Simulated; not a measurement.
# CsCl3Au, r2SCAN: a self-consistent calculation at fixed positions

Program: an electronic-structure code (development build), plane waves with its own PAW datasets. The cell is strained, with displaced atoms. It was generated, and needn't be a real material.

## Input

Lengths are in Å, energies in eV and positions fractional. Keys for the starting density, mixing and convergence are left out.

```yaml
crystal:
  lattice:
    - [4.661934, 0.177744, -0.124242]
    - [0.177744, 4.641215, 0.043719]
    - [-0.124242, 0.043719, 4.927621]
  atoms:
    - { symbol: Cs, position: [0.508452, 0.486612, 0.465799] }
    - { symbol: Cl, position: [0.497063, 0.030018, 0.001015] }
    - { symbol: Cl, position: [0.955269, 0.530188, 0.977547] }
    - { symbol: Cl, position: [0.01965, 0.988807, 0.520984] }
    - { symbol: Au, position: [0.964887, 0.97316, 0.042147] }
kpoints:
  mp_grid: { grid: [4, 4, 4], shift: [0.5, 0.5, 0.5] }
magnetization:
  spin_polarized: false
scf:
  occupations: { method: fermi_dirac }
  lower_state_search: "off"
hamiltonian:
  pseudopotentials: { kind: paw }
  xc: r2scan
basis:
  ecutwfc: 500
```

## Result

- Free energy: -22103.2849 eV per cell, -4420.6570 eV per atom (its zero depends on the PAW datasets)
- Energy extrapolated to zero smearing: -22103.2679 eV per cell
- Valence electrons: 49
- k-points at the start of the run: 32
- Spin: not polarised

Electrons near each atom are the smooth valence density's integral over a sphere (radii in Å: Cs 1.40, Cl 1.28, Au 1.40). The spheres may overlap, only waves up to 11 Å⁻¹ are summed, and the values aren't ionic charges.

| Atom | Electrons |
|---|---|
| Cs 1 | 6.75 |
| Cl 2 | 6.50 |
| Cl 3 | 6.59 |
| Cl 4 | 6.37 |
| Au 5 | 18.37 |

Long-wave Fourier components of the smooth valence density, as the integral over the cell of the density times exp(-iG·r), in electrons:

| h k l | d, Å | Re | Im |
|---|---|---|---|
| 0 0 1 | 4.922 | 14.8 | -3.85 |
| 1 0 0 | 4.647 | 14.4 | 4.33 |
| 0 1 0 | 4.630 | 14.8 | 2.46 |
| 1 0 -1 | 3.472 | 10.9 | 5.51 |
| 1 1 0 | 3.414 | 11.6 | 5.12 |
| 0 1 1 | 3.409 | 12.2 | -0.47 |
| 0 1 -1 | 3.337 | 11.3 | 4.63 |
| 1 0 1 | 3.293 | 11.8 | 2.59 |
| 1 -1 0 | 3.160 | 12.1 | -3.03 |
| 1 1 -1 | 2.836 | -3.46 | 7.68 |
| 1 1 1 | 2.775 | -0.82 | 1.16 |
| 1 -1 -1 | 2.723 | -0.92 | 2.70 |
| 1 -1 1 | 2.600 | 0.22 | -3.57 |
| 0 0 2 | 2.461 | 17.1 | -4.15 |

This state isn't known to be the ground state.
